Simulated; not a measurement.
# Mn2KNi2, PBE: a self-consistent calculation at fixed positions

Program: an electronic-structure code (development build), plane waves with its own PAW datasets. The cell is a known structure type with other elements put in, then strained and with its atoms displaced. It was generated, and needn't be a real material.

## Input

Lengths are in Å, energies in eV and positions fractional. Keys for the starting density, mixing and convergence are left out.

```yaml
crystal:
  lattice:
    - [0.063891, 3.620634, -0.060801]
    - [3.644794, 0.063891, -0.038822]
    - [1.920031, 1.945139, -6.092655]
  atoms:
    - { symbol: Mn, position: [0.353925, 0.370499, 0.28893] }
    - { symbol: Mn, position: [0.636048, 0.645132, 0.723675] }
    - { symbol: K, position: [0.019174, 0.968065, 0.992864] }
    - { symbol: Ni, position: [0.763816, 0.251616, 0.502391] }
    - { symbol: Ni, position: [0.246202, 0.752033, 0.494203] }
kpoints:
  mp_grid: { grid: [5, 5, 3], shift: [0.0, 0.0, 0.5] }
magnetization:
  spin_polarized: false
scf:
  occupations: { method: fermi_dirac }
  lower_state_search: "off"
hamiltonian:
  pseudopotentials: { kind: paw }
  xc: pbe
basis:
  ecutwfc: 420
```

## Result

- Free energy: -21008.4279 eV per cell, -4201.6856 eV per atom (its zero depends on the PAW datasets)
- Energy extrapolated to zero smearing: -21008.2116 eV per cell
- Valence electrons: 75
- k-points at the start of the run: 38
- Spin: not polarised

Electrons near each atom are the smooth valence density's integral over a sphere (radii in Å: Mn 1.40, K 1.40, Ni 1.38). The spheres may overlap, only waves up to 11 Å⁻¹ are summed, and the values aren't ionic charges.

| Atom | Electrons |
|---|---|
| Mn 1 | 14.86 |
| Mn 2 | 14.69 |
| K 3 | 7.99 |
| Ni 4 | 18.19 |
| Ni 5 | 18.18 |

Long-wave Fourier components of the smooth valence density, as its integral over the cell times exp(-iG·r), in electrons:

| h k l | d, Å | Re | Im |
|---|---|---|---|
| 0 0 1 | 6.039 | -31.3 | 0.20 |
| 0 1 1 | 3.507 | -7.51 | 2.60 |
| 1 0 1 | 3.498 | -10.9 | -0.26 |
| 0 1 0 | 3.468 | -9.00 | 1.84 |
| 1 0 0 | 3.434 | -6.94 | -1.17 |
| 0 0 2 | 3.020 | 13.2 | 2.53 |
| 1 0 2 | 2.736 | 24.7 | -1.00 |
| 0 1 2 | 2.729 | 20.5 | -0.96 |
| 0 1 -1 | 2.674 | 20.6 | 0.55 |
| 1 0 -1 | 2.647 | 20.5 | 0.52 |
| 1 1 1 | 2.612 | -1.80 | 0.27 |
| 1 -1 0 | 2.523 | -2.20 | 0.67 |
| 1 1 2 | 2.432 | 23.8 | 0.57 |
| 1 1 0 | 2.365 | 24.3 | -0.66 |

This state isn't known to be the ground state.
